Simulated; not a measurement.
# Pb2O2N, r2SCAN: a self-consistent calculation at fixed positions

Program: an electronic-structure code (development build), plane waves with its own PAW datasets. The cell is disordered. It was generated, and needn't be a real material.

## Input

Lengths are in Å, energies in eV and positions fractional. Keys for the starting density, mixing and convergence are left out.

```yaml
crystal:
  lattice:
    - [4.394077, 0.245621, -0.633099]
    - [0.538118, 4.855715, -0.056047]
    - [0.143965, 0.587985, 3.967021]
  atoms:
    - { symbol: Pb, position: [0.191557, 0.28128, 0.148654] }
    - { symbol: Pb, position: [0.632689, 0.578118, 0.57387] }
    - { symbol: O, position: [0.839587, 0.911457, 0.131321] }
    - { symbol: O, position: [0.215301, 0.830187, 0.879285] }
    - { symbol: "N", position: [0.811843, 0.046682, 0.618564] }
kpoints:
  mp_grid: { grid: [4, 4, 5], shift: [0.0, 0.5, 0.5] }
magnetization:
  spin_polarized: false
scf:
  occupations: { method: fermi_dirac }
  lower_state_search: "off"
hamiltonian:
  pseudopotentials: { kind: paw }
  xc: r2scan
basis:
  ecutwfc: 500
```

## Result

- Free energy: -25354.0324 eV per cell, -5070.8065 eV per atom (its zero depends on the PAW datasets)
- Energy extrapolated to zero smearing: -25353.9879 eV per cell
- Valence electrons: 45
- k-points at the start of the run: 40
- Spin: not polarised

Electrons near each atom are the smooth valence density's integral over a sphere (radii in Å: Pb 1.40, O 0.95, N 1.02). The spheres may overlap, only waves up to 11 Å⁻¹ are summed, and the values aren't ionic charges.

| Atom | Electrons |
|---|---|
| Pb 1 | 11.82 |
| Pb 2 | 11.89 |
| O 3 | 5.37 |
| O 4 | 5.40 |
| N 5 | 4.31 |

Long-wave Fourier components of the smooth valence density, as its integral over the cell times exp(-iG·r), in electrons:

| h k l | d, Å | Re | Im |
|---|---|---|---|
| 0 1 0 | 4.759 | -0.04 | 1.02 |
| 1 0 0 | 4.352 | 2.30 | 1.20 |
| 0 0 1 | 3.944 | 1.39 | -0.89 |
| 1 1 0 | 3.548 | 0.60 | -3.53 |
| 0 1 1 | 3.303 | -1.11 | -3.74 |
| 1 0 -1 | 3.119 | 12.3 | -7.52 |
| 1 -1 0 | 2.955 | 13.9 | 3.71 |
| 0 1 -1 | 2.826 | 13.7 | -1.20 |
| 1 0 1 | 2.759 | 2.95 | -15.3 |
| 1 1 1 | 2.660 | 0.41 | 15.0 |
| 1 1 -1 | 2.616 | -8.02 | -4.40 |
| 1 -1 -1 | 2.602 | -7.04 | 7.44 |
| 0 2 0 | 2.379 | -0.40 | 2.41 |
| 1 2 0 | 2.268 | 3.86 | 16.9 |

This state isn't known to be the ground state.
